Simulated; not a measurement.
# O2PGd2, HSE06: a self-consistent calculation at fixed positions

Program: an electronic-structure code (development build), plane waves with its own PAW datasets. The cell is a known structure type with other elements put in, then strained and with its atoms displaced. It was generated, and needn't be a real material.

## Input

Lengths are in Å, energies in eV and positions fractional. Keys for the starting density, mixing and convergence are left out.

```yaml
crystal:
  lattice:
    - [0.057324, 3.74576, 0.090911]
    - [3.791256, 0.057324, -0.031245]
    - [1.973705, 1.757764, -5.902577]
  atoms:
    - { symbol: O, position: [0.248732, 0.75226, 0.514582] }
    - { symbol: O, position: [0.722993, 0.252203, 0.507086] }
    - { symbol: P, position: [0.998304, 0.992087, 0.00138] }
    - { symbol: Gd, position: [0.349908, 0.359561, 0.324997], spin: 7.0 }
    - { symbol: Gd, position: [0.680809, 0.670481, 0.678415], spin: -7.0 }
kpoints:
  mp_grid: { grid: [5, 5, 3], shift: [0, 0, 0] }
magnetization:
  spin_polarized: true
scf:
  occupations: { method: gaussian, width: 0.0473 }
hamiltonian:
  pseudopotentials: { kind: paw }
  xc: hse06
basis:
  ecutwfc: 420
```

## Result

- Free energy: -20567.6108 eV per cell, -4113.5222 eV per atom (its zero depends on the PAW datasets)
- Energy extrapolated to zero smearing: -20567.6102 eV per cell
- Valence electrons: 53
- k-points at the start of the run: 38
- Spin: collinear
- Total spin moment of the cell: about 0.2 μB

Electrons near each atom are the smooth valence density's integral over a sphere (radii in Å: O 0.95, P 1.39, Gd 1.40). The spheres may overlap, only waves up to 11 Å⁻¹ are summed, and the values aren't ionic charges. The spin moments are the program's own, from other spheres that don't overlap.

| Atom | Electrons | Spin moment, μB |
|---|---|---|
| O 1 | 5.91 | 0.00 |
| O 2 | 5.93 | 0.00 |
| P 3 | 4.23 | 0.13 |
| Gd 4 | 16.04 | 6.71 |
| Gd 5 | 16.10 | -6.77 |

Long-wave Fourier components of the smooth valence density, as its integral over the cell times exp(-iG·r), in electrons:

| h k l | d, Å | Re | Im |
|---|---|---|---|
| 0 0 1 | 5.926 | -20.8 | 0.89 |
| 0 1 1 | 3.628 | -9.48 | 1.36 |
| 1 0 0 | 3.619 | -10.3 | 1.14 |
| 0 1 0 | 3.591 | -10.8 | 1.41 |
| 1 0 1 | 3.519 | -9.29 | 1.40 |
| 0 0 2 | 2.963 | -1.92 | -1.01 |
| 1 0 -1 | 2.785 | 21.5 | -1.53 |
| 0 1 2 | 2.759 | 21.0 | -2.25 |
| 0 1 -1 | 2.711 | 20.3 | -1.48 |
| 1 1 1 | 2.705 | 11.4 | -3.77 |
| 1 0 2 | 2.653 | 18.5 | -2.13 |
| 1 -1 0 | 2.622 | 11.3 | -0.94 |
| 1 1 0 | 2.482 | 1.55 | 2.08 |
| 1 -1 -1 | 2.440 | 0.08 | 1.23 |

This state isn't known to be the ground state.
